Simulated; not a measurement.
# F11NaZr2Ag, PBE: a self-consistent calculation at fixed positions

Program: an electronic-structure code (development build), plane waves with its own PAW datasets. The cell is disordered. It was generated, and needn't be a real material.

## Input

Lengths are in Å, energies in eV and positions fractional. Keys for the starting density, mixing and convergence are left out.

```yaml
crystal:
  lattice:
    - [5.274555, -0.499377, -0.251843]
    - [1.416671, 7.020439, 1.05128]
    - [1.807443, -0.705181, 6.378781]
  atoms:
    - { symbol: F, position: [0.780336, 0.263786, 0.936997] }
    - { symbol: F, position: [0.521368, 0.825705, 0.820652] }
    - { symbol: F, position: [0.828227, 0.822251, 0.159695] }
    - { symbol: F, position: [0.724983, 0.510892, 0.76393] }
    - { symbol: Na, position: [0.019387, 0.903509, 0.661717] }
    - { symbol: F, position: [0.767714, 0.213192, 0.225287] }
    - { symbol: F, position: [0.983497, 0.446844, 0.220063] }
    - { symbol: F, position: [0.116993, 0.832095, 0.277282] }
    - { symbol: Zr, position: [0.488151, 0.552207, 0.175] }
    - { symbol: Zr, position: [0.489613, 0.235057, 0.625683] }
    - { symbol: F, position: [0.089726, 0.515946, 0.651456] }
    - { symbol: F, position: [0.036605, 0.587666, 0.932858] }
    - { symbol: F, position: [0.907791, 0.639822, 0.41209] }
    - { symbol: F, position: [0.183077, 0.812142, 0.996705] }
    - { symbol: Ag, position: [0.257767, 0.14078, 0.133858] }
kpoints:
  mp_grid: { grid: [4, 3, 3], shift: [0.5, 0.5, 0.5] }
magnetization:
  spin_polarized: false
scf:
  occupations: { method: fermi_dirac }
  lower_state_search: "off"
hamiltonian:
  pseudopotentials: { kind: paw }
  xc: pbe
basis:
  ecutwfc: 420
```

## Result

- Free energy: -26312.6444 eV per cell, -1754.1763 eV per atom (its zero depends on the PAW datasets)
- Energy extrapolated to zero smearing: -26312.3649 eV per cell
- Valence electrons: 129
- k-points at the start of the run: 18
- Spin: not polarised

Electrons near each atom are the smooth valence density's integral over a sphere (radii in Å: F 0.96, Na 1.40, Zr 1.40, Ag 1.40). The spheres may overlap, only waves up to 11 Å⁻¹ are summed, and the values aren't ionic charges.

| Atom | Electrons |
|---|---|
| F 1 | 6.55 |
| F 2 | 6.54 |
| F 3 | 6.53 |
| F 4 | 6.53 |
| Na 5 | 8.12 |
| F 6 | 6.56 |
| F 7 | 6.56 |
| F 8 | 6.58 |
| Zr 9 | 9.21 |
| Zr 10 | 9.46 |
| F 11 | 6.49 |
| F 12 | 6.50 |
| F 13 | 6.50 |
| F 14 | 6.53 |
| Ag 15 | 17.70 |

Long-wave Fourier components of the smooth valence density, as its integral over the cell times exp(-iG·r), in electrons:

| h k l | d, Å | Re | Im |
|---|---|---|---|
| 0 1 0 | 7.188 | -7.76 | 3.04 |
| 0 0 1 | 6.466 | 22.4 | -12.9 |
| 1 0 0 | 5.141 | 18.1 | -3.26 |
| 0 1 1 | 4.981 | -0.79 | -6.46 |
| 0 1 -1 | 4.650 | 9.64 | 3.18 |
| 1 0 1 | 4.561 | -9.10 | -14.0 |
| 1 1 0 | 4.345 | -2.82 | 2.63 |
| 1 1 1 | 4.075 | -1.22 | -14.6 |
| 1 -1 0 | 4.035 | -6.73 | -31.2 |
| 1 -1 1 | 3.661 | -5.41 | -7.02 |
| 1 0 -1 | 3.641 | 5.42 | 1.85 |
| 0 2 0 | 3.594 | -9.36 | -4.61 |
| 1 1 -1 | 3.270 | 6.57 | -15.4 |
| 0 2 1 | 3.238 | -19.6 | 4.29 |

This state isn't known to be the ground state.
